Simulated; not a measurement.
# Ca4Li4Sb4, r2SCAN: a self-consistent calculation at fixed positions

Program: an electronic-structure code (development build), plane waves with its own PAW datasets. The cell is a known structure type with other elements put in, at an estimated volume. It was generated, and needn't be a real material.

## Input

Lengths are in Å, energies in eV and positions fractional. Keys for the starting density, mixing and convergence are left out.

```yaml
crystal:
  lattice:
    - [7.942264, 0.0, 0.0]
    - [0.0, 4.755622, 0.0]
    - [0.0, 0.0, 8.348185]
  atoms:
    - { symbol: Ca, position: [0.0034, 0.25, 0.2909] }
    - { symbol: Ca, position: [0.4966, 0.75, 0.7909] }
    - { symbol: Ca, position: [0.5034, 0.25, 0.2091] }
    - { symbol: Ca, position: [0.9966, 0.75, 0.7091] }
    - { symbol: Li, position: [0.339, 0.75, 0.4243] }
    - { symbol: Li, position: [0.161, 0.25, 0.9243] }
    - { symbol: Li, position: [0.839, 0.75, 0.0757] }
    - { symbol: Li, position: [0.661, 0.25, 0.5757] }
    - { symbol: Sb, position: [0.2752, 0.25, 0.5927] }
    - { symbol: Sb, position: [0.2248, 0.75, 0.0927] }
    - { symbol: Sb, position: [0.7752, 0.25, 0.9073] }
    - { symbol: Sb, position: [0.7248, 0.75, 0.4073] }
kpoints:
  mp_grid: { grid: [3, 4, 2], shift: [0.5, 0.5, 0.5] }
magnetization:
  spin_polarized: false
scf:
  occupations: { method: fermi_dirac }
  lower_state_search: "off"
hamiltonian:
  pseudopotentials: { kind: paw }
  xc: r2scan
basis:
  ecutwfc: 500
```

## Result

- Free energy: -34116.8724 eV per cell, -2843.0727 eV per atom (its zero depends on the PAW datasets)
- Energy extrapolated to zero smearing: -34116.8723 eV per cell
- Valence electrons: 112
- k-points at the start of the run: 4
- Spin: not polarised

Electrons near each atom are the smooth valence density's integral over a sphere (radii in Å: Ca 1.40, Li 1.40, Sb 1.40). The spheres may overlap, only waves up to 11 Å⁻¹ are summed, and the values aren't ionic charges.

| Atom | Electrons |
|---|---|
| Ca 1 | 8.32 |
| Ca 2 | 8.32 |
| Ca 3 | 8.32 |
| Ca 4 | 8.32 |
| Li 5 | 2.65 |
| Li 6 | 2.65 |
| Li 7 | 2.65 |
| Li 8 | 2.65 |
| Sb 9 | 13.22 |
| Sb 10 | 13.22 |
| Sb 11 | 13.22 |
| Sb 12 | 13.22 |

Long-wave Fourier components of the smooth valence density, as its integral over the cell times exp(-iG·r), in electrons:

| h k l | d, Å | Re | Im |
|---|---|---|---|
| 1 0 1 | 5.754 | 3.25 | 0.00 |
| 1 0 -1 | 5.754 | 3.25 | 0.00 |
| 0 0 2 | 4.174 | -1.40 | 0.00 |
| 0 1 1 | 4.132 | 1.88 | 0.00 |
| 0 1 -1 | 4.132 | -1.88 | 0.00 |
| 2 0 0 | 3.971 | -18.4 | 0.00 |
| 1 0 2 | 3.695 | -32.1 | 0.00 |
| 1 0 -2 | 3.695 | 32.1 | 0.00 |
| 1 1 1 | 3.666 | 28.4 | 0.00 |
| 1 1 -1 | 3.666 | 28.4 | 0.00 |
| 1 -1 1 | 3.666 | -28.4 | 0.00 |
| 1 -1 -1 | 3.666 | -28.4 | 0.00 |
| 2 0 1 | 3.586 | -4.78 | 0.00 |
| 2 0 -1 | 3.586 | 4.78 | 0.00 |

This state isn't known to be the ground state.
